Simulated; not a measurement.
# Ba2CuWC6, PBE with spin-orbit coupling: a self-consistent calculation at fixed positions

Program: an electronic-structure code (development build), plane waves with its own PAW datasets. The cell is a known structure type with other elements put in, at an estimated volume. It was generated, and needn't be a real material.

## Input

Lengths are in Å, energies in eV and positions fractional. Keys for the starting density, mixing and convergence are left out.

```yaml
crystal:
  lattice:
    - [0.0, 5.541327, 0.0]
    - [5.541327, 0.0, 0.0]
    - [2.770663, 2.770663, -4.300399]
  atoms:
    - { symbol: Ba, position: [0.75, 0.25, 0.5] }
    - { symbol: Ba, position: [0.25, 0.75, 0.5] }
    - { symbol: Cu, position: [0.0, 0.0, 0.0] }
    - { symbol: W, position: [0.5, 0.5, 0.0] }
    - { symbol: C, position: [0.238, 0.272, 0.0] }
    - { symbol: C, position: [0.272, 0.762, 0.0] }
    - { symbol: C, position: [0.762, 0.728, 0.0] }
    - { symbol: C, position: [0.728, 0.238, 0.0] }
    - { symbol: C, position: [0.28, 0.28, 0.44] }
    - { symbol: C, position: [0.72, 0.72, 0.56] }
kpoints:
  mp_grid: { grid: [4, 4, 4], shift: [0.0, 0.0, 0.0] }
magnetization:
  noncollinear: true
  spin_orbit: true
scf:
  occupations: { method: fermi_dirac }
hamiltonian:
  pseudopotentials: { kind: paw_fr }
  xc: pbe
basis:
  ecutwfc: 420
```

## Result

- Free energy: -30432.0006 eV per cell, -3043.2001 eV per atom (its zero depends on the PAW datasets)
- Energy extrapolated to zero smearing: -30431.8708 eV per cell
- Valence electrons: 77
- k-points at the start of the run: 64 (the crystal's symmetry wasn't imposed)
- Spin: spinor wavefunctions, with every site's spin moment under 0.01 μB

Electrons near each atom are the smooth valence density's integral over a sphere (radii in Å: Ba 1.40, Cu 1.40, W 1.40, C 1.06). The spheres may overlap, only waves up to 11 Å⁻¹ are summed, and the values aren't ionic charges.

| Atom | Electrons |
|---|---|
| Ba 1 | 7.54 |
| Ba 2 | 7.54 |
| Cu 3 | 19.19 |
| W 4 | 14.24 |
| C 5 | 3.67 |
| C 6 | 3.67 |
| C 7 | 3.67 |
| C 8 | 3.67 |
| C 9 | 3.65 |
| C 10 | 3.65 |

Long-wave Fourier components of the smooth valence density, as its integral over the cell times exp(-iG·r), in electrons:

| h k l | d, Å | Re | Im |
|---|---|---|---|
| 0 1 0 | 4.658 | 4.67 | 0.00 |
| 1 0 0 | 4.658 | 4.67 | 0.00 |
| 0 1 1 | 4.658 | 4.67 | 0.00 |
| 1 0 1 | 4.658 | 4.67 | 0.00 |
| 0 0 1 | 4.300 | 21.5 | 0.00 |
| 1 -1 0 | 3.918 | 20.7 | 0.00 |
| 1 1 1 | 3.918 | 20.7 | 0.00 |
| 1 1 0 | 2.896 | 23.5 | 0.00 |
| 1 -1 1 | 2.896 | 23.5 | 0.00 |
| 1 -1 -1 | 2.896 | 23.5 | 0.00 |
| 1 1 2 | 2.896 | 23.5 | 0.00 |
| 0 2 1 | 2.771 | 22.5 | 0.00 |
| 2 0 1 | 2.771 | 22.5 | 0.00 |
| 0 1 -1 | 2.546 | 9.12 | 0.00 |

This state isn't known to be the ground state.
